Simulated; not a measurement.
# Ba2Br2F2, PBE: a self-consistent calculation at fixed positions

Program: an electronic-structure code (development build), plane waves with its own PAW datasets. The cell is a slab in vacuum. It was generated, and needn't be a real material.

## Input

Lengths are in Å, energies in eV and positions fractional. Keys for the starting density, mixing and convergence are left out.

```yaml
crystal:
  lattice:
    - [4.553429, 0.0, 0.0]
    - [0.012694, -7.405866, 0.0]
    - [0.0, 0.0, 18.76508042]
  atoms:
    - { symbol: Ba, position: [0.251542, 0.211943, 0.54100943] }
    - { symbol: Ba, position: [0.734065, 0.795745, 0.43388086] }
    - { symbol: Br, position: [0.242169, 0.636476, 0.54851888] }
    - { symbol: Br, position: [0.745181, 0.385013, 0.43670719] }
    - { symbol: F, position: [0.722478, 0.006776, 0.56732722] }
    - { symbol: F, position: [0.195549, 0.998305, 0.43267279] }
kpoints:
  mp_grid: { grid: [4, 3, 1], shift: [0.0, 0.0, 0.0] }
magnetization:
  spin_polarized: false
scf:
  occupations: { method: fermi_dirac }
hamiltonian:
  pseudopotentials: { kind: paw }
  xc: pbe
basis:
  ecutwfc: 420
efield:
  axis: 3
  dipole_correction: true
  amplitude: -0.267
```

## Result

- Free energy: -19093.3481 eV per cell, -3182.2247 eV per atom (its zero depends on the PAW datasets)
- Energy extrapolated to zero smearing: -19093.3481 eV per cell
- Valence electrons: 48
- k-points at the start of the run: 7
- Spin: not polarised

Electrons near each atom are the smooth valence density's integral over a sphere (radii in Å: Ba 1.40, Br 1.40, F 0.96). The spheres may overlap, only waves up to 11 Å⁻¹ are summed, and the values aren't ionic charges.

| Atom | Electrons |
|---|---|
| Ba 1 | 7.33 |
| Ba 2 | 7.32 |
| Br 3 | 6.10 |
| Br 4 | 6.13 |
| F 5 | 6.65 |
| F 6 | 6.68 |

Long-wave Fourier components of the smooth valence density, as the integral over the cell of the density times exp(-iG·r), in electrons:

| h k l | d, Å | Re | Im |
|---|---|---|---|
| 0 0 1 | 18.765 | -43.8 | -1.92 |
| 0 0 2 | 9.383 | 32.6 | 2.93 |
| 0 1 0 | 7.406 | 9.13 | 0.25 |
| 0 1 1 | 6.889 | -6.45 | 0.20 |
| 0 1 -1 | 6.889 | -9.99 | -0.22 |
| 0 0 3 | 6.255 | -17.5 | -2.62 |
| 0 1 2 | 5.813 | 2.51 | -0.92 |
| 0 1 -2 | 5.813 | 8.81 | -0.27 |
| 0 1 3 | 4.779 | 1.85 | 1.62 |
| 0 1 -3 | 4.779 | -5.82 | 1.01 |
| 0 0 4 | 4.691 | 2.65 | 1.16 |
| 1 0 0 | 4.553 | 0.51 | 0.27 |
| 1 0 1 | 4.425 | 1.39 | -0.80 |
| 1 0 -1 | 4.425 | -2.34 | 1.23 |

This state isn't known to be the ground state.
